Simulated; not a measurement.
# Lu4N4, PBE: a self-consistent calculation at fixed positions

Program: an electronic-structure code (development build), plane waves with its own PAW datasets. The cell is strained, with displaced atoms. It was generated, and needn't be a real material.

## Input

Lengths are in Å, energies in eV and positions fractional. Keys for the starting density, mixing and convergence are left out.

```yaml
crystal:
  lattice:
    - [-4.66437, -0.007755, -0.027505]
    - [0.027505, 0.021463, 4.656559]
    - [2.353692, 4.733703, 2.363495]
  atoms:
    - { symbol: Lu, position: [0.087493, 0.006913, 0.05627] }
    - { symbol: Lu, position: [0.519332, 0.499623, 0.004724] }
    - { symbol: Lu, position: [0.7618, 0.686748, 0.524553] }
    - { symbol: Lu, position: [0.211157, 0.215331, 0.513416] }
    - { symbol: "N", position: [0.736418, 0.281287, 0.500049] }
    - { symbol: "N", position: [0.285734, 0.805141, 0.480683] }
    - { symbol: "N", position: [0.960756, 0.513576, 0.992783] }
    - { symbol: "N", position: [0.495452, 0.017394, 0.993855] }
kpoints:
  mp_grid: { grid: [4, 4, 4], shift: [0.5, 0.5, 0.0] }
magnetization:
  spin_polarized: false
scf:
  occupations: { method: cold, width: 0.0317 }
  lower_state_search: "off"
hamiltonian:
  pseudopotentials: { kind: paw }
  xc: pbe
basis:
  ecutwfc: 420
```

## Result

- Free energy: -60476.6276 eV per cell, -7559.5785 eV per atom (its zero depends on the PAW datasets)
- Energy extrapolated to zero smearing: -60476.6276 eV per cell
- Valence electrons: 120
- k-points at the start of the run: 32
- Spin: not polarised

Electrons near each atom are the smooth valence density's integral over a sphere (radii in Å: Lu 1.40, N 1.02). The spheres may overlap, only waves up to 11 Å⁻¹ are summed, and the values aren't ionic charges.

| Atom | Electrons |
|---|---|
| Lu 1 | 23.56 |
| Lu 2 | 23.33 |
| Lu 3 | 23.57 |
| Lu 4 | 23.42 |
| N 5 | 5.01 |
| N 6 | 5.10 |
| N 7 | 4.97 |
| N 8 | 4.97 |

Long-wave Fourier components of the smooth valence density, as its integral over the cell times exp(-iG·r), in electrons:

| h k l | d, Å | Re | Im |
|---|---|---|---|
| 0 0 1 | 4.719 | -0.95 | -3.07 |
| 0 1 1 | 4.191 | 0.52 | -6.95 |
| 1 0 -1 | 4.187 | -3.43 | -2.47 |
| 1 0 0 | 4.176 | 2.11 | -6.48 |
| 0 1 0 | 4.161 | -2.81 | -2.31 |
| 1 -1 -1 | 3.315 | 0.79 | -1.21 |
| 1 1 0 | 3.276 | -0.98 | -29.0 |
| 1 -1 -2 | 2.724 | 51.4 | 1.22 |
| 1 -1 0 | 2.701 | 48.3 | -19.5 |
| 1 1 1 | 2.696 | 43.9 | -5.63 |
| 1 1 -1 | 2.686 | 47.8 | 13.0 |
| 0 1 2 | 2.618 | -5.15 | -10.0 |
| 1 0 -2 | 2.612 | 0.80 | 5.29 |
| 1 0 1 | 2.604 | -11.5 | -9.18 |

This state isn't known to be the ground state.
